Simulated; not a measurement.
# BiTb, PBE: a self-consistent calculation at fixed positions

Program: an electronic-structure code (development build), plane waves with its own PAW datasets. The cell is a known structure type with other elements put in, then strained and with its atoms displaced. It was generated, and needn't be a real material.

## Input

Lengths are in Å, energies in eV and positions fractional. Keys for the starting density, mixing and convergence are left out.

```yaml
crystal:
  lattice:
    - [0.024276, 3.299383, 3.218238]
    - [3.216632, 0.029983, 3.212531]
    - [3.203047, 3.280092, 0.043568]
  atoms:
    - { symbol: Bi, position: [0.478238, 0.5411, 0.547306] }
    - { symbol: Tb, position: [0.089137, 0.95554, 0.080957] }
kpoints:
  mp_grid: { grid: [5, 5, 5], shift: [0.5, 0.5, 0.0] }
magnetization:
  spin_polarized: false
scf:
  occupations: { method: fermi_dirac }
  lower_state_search: "off"
hamiltonian:
  pseudopotentials: { kind: paw }
  xc: pbe
basis:
  ecutwfc: 420
```

## Result

- Free energy: -22336.4387 eV per cell, -11168.2193 eV per atom (its zero depends on the PAW datasets)
- Energy extrapolated to zero smearing: -22336.0191 eV per cell
- Valence electrons: 34
- k-points at the start of the run: 63
- Spin: not polarised

Electrons near each atom are the smooth valence density's integral over a sphere (radii in Å: Bi 1.40, Tb 1.40). The spheres may overlap, only waves up to 11 Å⁻¹ are summed, and the values aren't ionic charges.

| Atom | Electrons |
|---|---|
| Bi 1 | 13.06 |
| Tb 2 | 16.85 |

Long-wave Fourier components of the smooth valence density, as its integral over the cell times exp(-iG·r), in electrons:

| h k l | d, Å | Re | Im |
|---|---|---|---|
| 1 1 1 | 3.757 | 0.52 | -5.59 |
| 1 0 0 | 3.719 | 1.69 | -8.47 |
| 0 1 0 | 3.712 | 3.46 | 6.19 |
| 0 0 1 | 3.690 | 2.40 | -3.67 |
| 1 0 1 | 3.274 | 14.5 | -12.2 |
| 0 1 1 | 3.197 | 19.0 | -7.23 |
| 1 1 0 | 3.193 | 20.1 | -4.39 |
| 2 1 1 | 2.304 | 7.30 | -10.5 |
| 1 1 2 | 2.291 | 6.57 | -12.4 |
| 1 -1 0 | 2.284 | 11.1 | -4.70 |
| 1 2 1 | 2.273 | 12.1 | -7.81 |
| 0 1 -1 | 2.269 | 11.7 | 6.63 |
| 1 0 -1 | 2.246 | 13.8 | 1.76 |
| 2 1 2 | 1.978 | -5.66 | -5.07 |

This state isn't known to be the ground state.
